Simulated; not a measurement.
# Sb4As2S4, r2SCAN: a self-consistent calculation at fixed positions

Program: an electronic-structure code (development build), plane waves with its own PAW datasets. The cell is strained, with displaced atoms. It was generated, and needn't be a real material.

## Input

Lengths are in Å, energies in eV and positions fractional. Keys for the starting density, mixing and convergence are left out.

```yaml
crystal:
  lattice:
    - [-0.000679, 3.969022, 0.01068]
    - [5.342485, -1.985432, -0.027088]
    - [-0.001502, 1.954046, -11.430104]
  atoms:
    - { symbol: Sb, position: [0.034776, 0.752137, 0.806116] }
    - { symbol: Sb, position: [0.098619, 0.281413, 0.175653] }
    - { symbol: Sb, position: [0.859725, 0.256394, 0.612725] }
    - { symbol: Sb, position: [0.167883, 0.806487, 0.410374] }
    - { symbol: As, position: [0.341615, 0.824166, 0.011874] }
    - { symbol: As, position: [0.53666, 0.203975, 0.012203] }
    - { symbol: S, position: [0.272426, 0.180301, 0.752486] }
    - { symbol: S, position: [0.767664, 0.762593, 0.211901] }
    - { symbol: S, position: [0.492459, 0.739816, 0.614335] }
    - { symbol: S, position: [0.427493, 0.255294, 0.397187] }
kpoints:
  mp_grid: { grid: [5, 4, 2], shift: [0.5, 0.0, 0.5] }
magnetization:
  spin_polarized: false
scf:
  occupations: { method: fermi_dirac }
  lower_state_search: "off"
hamiltonian:
  pseudopotentials: { kind: paw }
  xc: r2scan
basis:
  ecutwfc: 500
```

## Result

- Free energy: -39346.8985 eV per cell, -3934.6898 eV per atom (its zero depends on the PAW datasets)
- Energy extrapolated to zero smearing: -39346.8501 eV per cell
- Valence electrons: 114
- k-points at the start of the run: 20
- Spin: not polarised

Electrons near each atom are the smooth valence density's integral over a sphere (radii in Å: Sb 1.40, As 1.40, S 1.32). The spheres may overlap, only waves up to 11 Å⁻¹ are summed, and the values aren't ionic charges.

| Atom | Electrons |
|---|---|
| Sb 1 | 13.04 |
| Sb 2 | 12.92 |
| Sb 3 | 12.88 |
| Sb 4 | 12.85 |
| As 5 | 14.30 |
| As 6 | 14.51 |
| S 7 | 5.44 |
| S 8 | 5.12 |
| S 9 | 5.23 |
| S 10 | 5.25 |

Long-wave Fourier components of the smooth valence density, as its integral over the cell times exp(-iG·r), in electrons:

| h k l | d, Å | Re | Im |
|---|---|---|---|
| 0 0 1 | 11.435 | 10.0 | 0.58 |
| 0 0 2 | 5.718 | 9.36 | -9.14 |
| 0 1 0 | 5.342 | 12.8 | -0.91 |
| 0 1 1 | 4.847 | 0.23 | -0.77 |
| 0 1 -1 | 4.833 | 10.9 | -1.57 |
| 0 1 2 | 3.911 | -16.4 | 3.63 |
| 0 1 -2 | 3.896 | 34.8 | -4.73 |
| 0 0 3 | 3.812 | 10.5 | -11.1 |
| 1 -1 0 | 3.676 | -21.3 | -12.5 |
| 1 0 0 | 3.674 | 5.91 | -17.6 |
| 1 0 1 | 3.670 | -21.5 | -3.16 |
| 1 -1 1 | 3.669 | 2.20 | -13.6 |
| 1 -1 -1 | 3.352 | -10.6 | 1.08 |
| 1 0 -1 | 3.348 | -6.18 | -9.76 |

This state isn't known to be the ground state.
